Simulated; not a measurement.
# Cd2Al4O8, PBE: a self-consistent calculation at fixed positions

Program: an electronic-structure code (development build), plane waves with its own PAW datasets. The cell is a known structure type with other elements put in, at an estimated volume. It was generated, and needn't be a real material.

## Input

Lengths are in Å, energies in eV and positions fractional. Keys for the starting density, mixing and convergence are left out.

```yaml
crystal:
  lattice:
    - [0.0, 4.202447, 4.202447]
    - [4.202447, 0.0, 4.202447]
    - [4.202447, 4.202447, 0.0]
  atoms:
    - { symbol: Cd, position: [0.125, 0.125, 0.125] }
    - { symbol: Cd, position: [0.875, 0.875, 0.875] }
    - { symbol: Al, position: [0.5, 0.5, 0.5] }
    - { symbol: Al, position: [0.0, 0.5, 0.5] }
    - { symbol: Al, position: [0.5, 0.5, 0.0] }
    - { symbol: Al, position: [0.5, 0.0, 0.5] }
    - { symbol: O, position: [0.2643, 0.2643, 0.2643] }
    - { symbol: O, position: [0.2929, 0.7357, 0.7357] }
    - { symbol: O, position: [0.2643, 0.2643, 0.7071] }
    - { symbol: O, position: [0.7357, 0.2929, 0.7357] }
    - { symbol: O, position: [0.7071, 0.2643, 0.2643] }
    - { symbol: O, position: [0.7357, 0.7357, 0.7357] }
    - { symbol: O, position: [0.2643, 0.7071, 0.2643] }
    - { symbol: O, position: [0.7357, 0.7357, 0.2929] }
kpoints:
  mp_grid: { grid: [4, 4, 4], shift: [0.0, 0.0, 0.0] }
magnetization:
  spin_polarized: false
scf:
  occupations: { method: fermi_dirac }
  lower_state_search: "off"
hamiltonian:
  pseudopotentials: { kind: paw }
  xc: pbe
basis:
  ecutwfc: 420
```

## Result

- Free energy: -23211.4086 eV per cell, -1657.9578 eV per atom (its zero depends on the PAW datasets)
- Energy extrapolated to zero smearing: -23211.4086 eV per cell
- Valence electrons: 100
- k-points at the start of the run: 8
- Spin: not polarised

Electrons near each atom are the smooth valence density's integral over a sphere (radii in Å: Cd 1.40, Al 1.40, O 0.95). The spheres may overlap, only waves up to 11 Å⁻¹ are summed, and the values aren't ionic charges.

| Atom | Electrons |
|---|---|
| Cd 1 | 19.31 |
| Cd 2 | 19.31 |
| Al 3 | 3.13 |
| Al 4 | 3.13 |
| Al 5 | 3.13 |
| Al 6 | 3.13 |
| O 7 | 5.81 |
| O 8 | 5.81 |
| O 9 | 5.81 |
| O 10 | 5.81 |
| O 11 | 5.81 |
| O 12 | 5.81 |
| O 13 | 5.81 |
| O 14 | 5.81 |

Long-wave Fourier components of the smooth valence density, as its integral over the cell times exp(-iG·r), in electrons:

| h k l | d, Å | Re | Im |
|---|---|---|---|
| 0 0 1 | 4.853 | 15.0 | 0.00 |
| 0 1 0 | 4.853 | 15.0 | 0.00 |
| 1 0 0 | 4.853 | 15.0 | 0.00 |
| 1 1 1 | 4.853 | -15.0 | 0.00 |
| 0 1 -1 | 2.972 | 28.0 | 0.00 |
| 1 0 -1 | 2.972 | 28.0 | 0.00 |
| 1 1 2 | 2.972 | -28.0 | 0.00 |
| 1 -1 0 | 2.972 | 28.0 | 0.00 |
| 1 2 1 | 2.972 | -28.0 | 0.00 |
| 2 1 1 | 2.972 | -28.0 | 0.00 |
| 1 1 -1 | 2.534 | 15.6 | 0.00 |
| 1 2 0 | 2.534 | -15.6 | 0.00 |
| 2 1 0 | 2.534 | -15.6 | 0.00 |
| 2 2 1 | 2.534 | -15.6 | 0.00 |

This state isn't known to be the ground state.
